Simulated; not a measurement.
# F8Cs2As2, LDA with spin-orbit coupling: a self-consistent calculation at fixed positions

Program: an electronic-structure code (development build), plane waves with its own PAW datasets. The cell is strained, with displaced atoms. It was generated, and needn't be a real material.

## Input

Lengths are in Å, energies in eV and positions fractional. Keys for the starting density, mixing and convergence are left out.

```yaml
crystal:
  lattice:
    - [6.666145, 0.12901, -0.097842]
    - [0.095288, 4.771046, 0.003705]
    - [-3.320515, -0.05601, 7.931291]
  atoms:
    - { symbol: F, position: [0.538055, 0.97621, 0.708456] }
    - { symbol: F, position: [0.448565, 0.457883, 0.287376] }
    - { symbol: Cs, position: [0.110368, 0.801387, 0.784788] }
    - { symbol: Cs, position: [0.894959, 0.288141, 0.214062] }
    - { symbol: F, position: [0.504311, 0.377284, 0.882551] }
    - { symbol: F, position: [0.500886, 0.86862, 0.126273] }
    - { symbol: As, position: [0.545854, 0.287128, 0.691686] }
    - { symbol: As, position: [0.442867, 0.780503, 0.304968] }
    - { symbol: F, position: [0.84803, 0.313478, 0.836598] }
    - { symbol: F, position: [0.161466, 0.823604, 0.161741] }
    - { symbol: F, position: [0.236426, 0.298552, 0.589326] }
    - { symbol: F, position: [0.767317, 0.797797, 0.411193] }
kpoints:
  mp_grid: { grid: [3, 4, 3], shift: [0.5, 0.0, 0.5] }
magnetization:
  noncollinear: true
  spin_orbit: true
scf:
  occupations: { method: fermi_dirac }
hamiltonian:
  pseudopotentials: { kind: paw_fr }
  xc: lda
basis:
  ecutwfc: 420
```

## Result

- Free energy: -26919.7456 eV per cell, -2243.3121 eV per atom (its zero depends on the PAW datasets)
- Energy extrapolated to zero smearing: -26919.7456 eV per cell
- Valence electrons: 104
- k-points at the start of the run: 19
- Spin: spinor wavefunctions, with every site's spin moment under 0.01 μB

Electrons near each atom are the smooth valence density's integral over a sphere (radii in Å: F 0.96, Cs 1.40, As 1.40). The spheres may overlap, only waves up to 11 Å⁻¹ are summed, and the values aren't ionic charges.

| Atom | Electrons |
|---|---|
| F 1 | 7.01 |
| F 2 | 6.92 |
| Cs 3 | 6.67 |
| Cs 4 | 6.67 |
| F 5 | 6.71 |
| F 6 | 6.72 |
| As 7 | 16.48 |
| As 8 | 16.34 |
| F 9 | 6.69 |
| F 10 | 6.74 |
| F 11 | 6.70 |
| F 12 | 6.67 |

Long-wave Fourier components of the smooth valence density, as its integral over the cell times exp(-iG·r), in electrons:

| h k l | d, Å | Re | Im |
|---|---|---|---|
| 0 0 1 | 7.882 | -4.37 | -0.33 |
| 1 0 -1 | 6.166 | 13.0 | 0.19 |
| 1 0 0 | 6.108 | -31.8 | -1.54 |
| 0 1 0 | 4.768 | 0.17 | -0.66 |
| 1 0 -2 | 4.152 | 28.3 | 0.17 |
| 1 0 1 | 4.100 | -0.64 | 0.37 |
| 0 1 1 | 4.084 | 31.7 | -2.76 |
| 0 1 -1 | 4.075 | -31.7 | 3.08 |
| 0 0 2 | 3.941 | -35.6 | -0.73 |
| 1 1 -1 | 3.838 | 37.4 | -4.94 |
| 1 1 0 | 3.828 | 10.1 | -0.49 |
| 1 -1 -1 | 3.709 | -36.8 | -4.01 |
| 1 -1 0 | 3.693 | -8.16 | -0.67 |
| 2 0 -1 | 3.331 | -9.28 | -2.07 |

This state isn't known to be the ground state.
